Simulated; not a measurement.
# DyRu5, r2SCAN: a self-consistent calculation at fixed positions

Program: an electronic-structure code (development build), plane waves with its own PAW datasets. The cell is a known structure type with other elements put in, then strained and with its atoms displaced. It was generated, and needn't be a real material.

## Input

Lengths are in Å, energies in eV and positions fractional. Keys for the starting density, mixing and convergence are left out.

```yaml
crystal:
  lattice:
    - [5.126651, -0.074528, 0.005952]
    - [-2.627869, 4.551075, 0.034656]
    - [0.00496, 0.036206, 4.368561]
  atoms:
    - { symbol: Dy, position: [0.001703, 0.988902, 0.019364], spin: 5.0 }
    - { symbol: Ru, position: [0.506257, 0.975202, 0.473881], spin: -2.0 }
    - { symbol: Ru, position: [0.510286, 0.510235, 0.518448], spin: 2.0 }
    - { symbol: Ru, position: [0.003144, 0.511102, 0.484581], spin: -2.0 }
    - { symbol: Ru, position: [0.349584, 0.662911, 0.960878], spin: 2.0 }
    - { symbol: Ru, position: [0.66003, 0.332754, 0.011677], spin: -2.0 }
kpoints:
  mp_grid: { grid: [4, 4, 4], shift: [0.5, 0.5, 0.0] }
magnetization:
  spin_polarized: true
scf:
  occupations: { method: fermi_dirac }
hamiltonian:
  pseudopotentials: { kind: paw }
  xc: r2scan
basis:
  ecutwfc: 500
```

## Result

- Free energy: -40070.6565 eV per cell, -6678.4428 eV per atom (its zero depends on the PAW datasets)
- Energy extrapolated to zero smearing: -40070.5345 eV per cell
- Valence electrons: 100
- k-points at the start of the run: 32
- Spin: collinear
- Total spin moment of the cell: about 1.7 μB

Electrons near each atom are the smooth valence density's integral over a sphere (radii in Å: Dy 1.40, Ru 1.40). The spheres may overlap, only waves up to 11 Å⁻¹ are summed, and the values aren't ionic charges. The spin moments are the program's own, from other spheres that don't overlap.

| Atom | Electrons | Spin moment, μB |
|---|---|---|
| Dy 1 | 17.79 | 4.95 |
| Ru 2 | 15.41 | -0.52 |
| Ru 3 | 15.46 | -0.58 |
| Ru 4 | 15.39 | -0.61 |
| Ru 5 | 15.39 | -0.62 |
| Ru 6 | 15.27 | -0.84 |

Long-wave Fourier components of the smooth valence density, as its integral over the cell times exp(-iG·r), in electrons:

| h k l | d, Å | Re | Im |
|---|---|---|---|
| 1 -1 0 | 4.513 | -7.43 | 1.02 |
| 0 1 0 | 4.512 | -9.84 | 4.59 |
| 1 0 0 | 4.402 | -10.9 | 1.31 |
| 0 0 1 | 4.368 | 2.90 | -1.58 |
| 0 1 1 | 3.165 | 10.5 | -6.72 |
| 1 -1 -1 | 3.148 | 16.8 | -3.92 |
| 1 -1 1 | 3.129 | 11.2 | -0.76 |
| 1 0 1 | 3.117 | 14.0 | -3.49 |
| 0 1 -1 | 3.112 | 15.1 | 1.91 |
| 1 0 -1 | 3.085 | 8.88 | 2.67 |
| 1 -2 0 | 2.627 | 19.9 | 0.73 |
| 2 -1 0 | 2.562 | 18.6 | -3.82 |
| 1 1 0 | 2.562 | 19.0 | -0.95 |
| 1 -2 -1 | 2.265 | 29.1 | -4.56 |

This state isn't known to be the ground state. An open f shell has many self-consistent states, and a run often ends in a higher one.
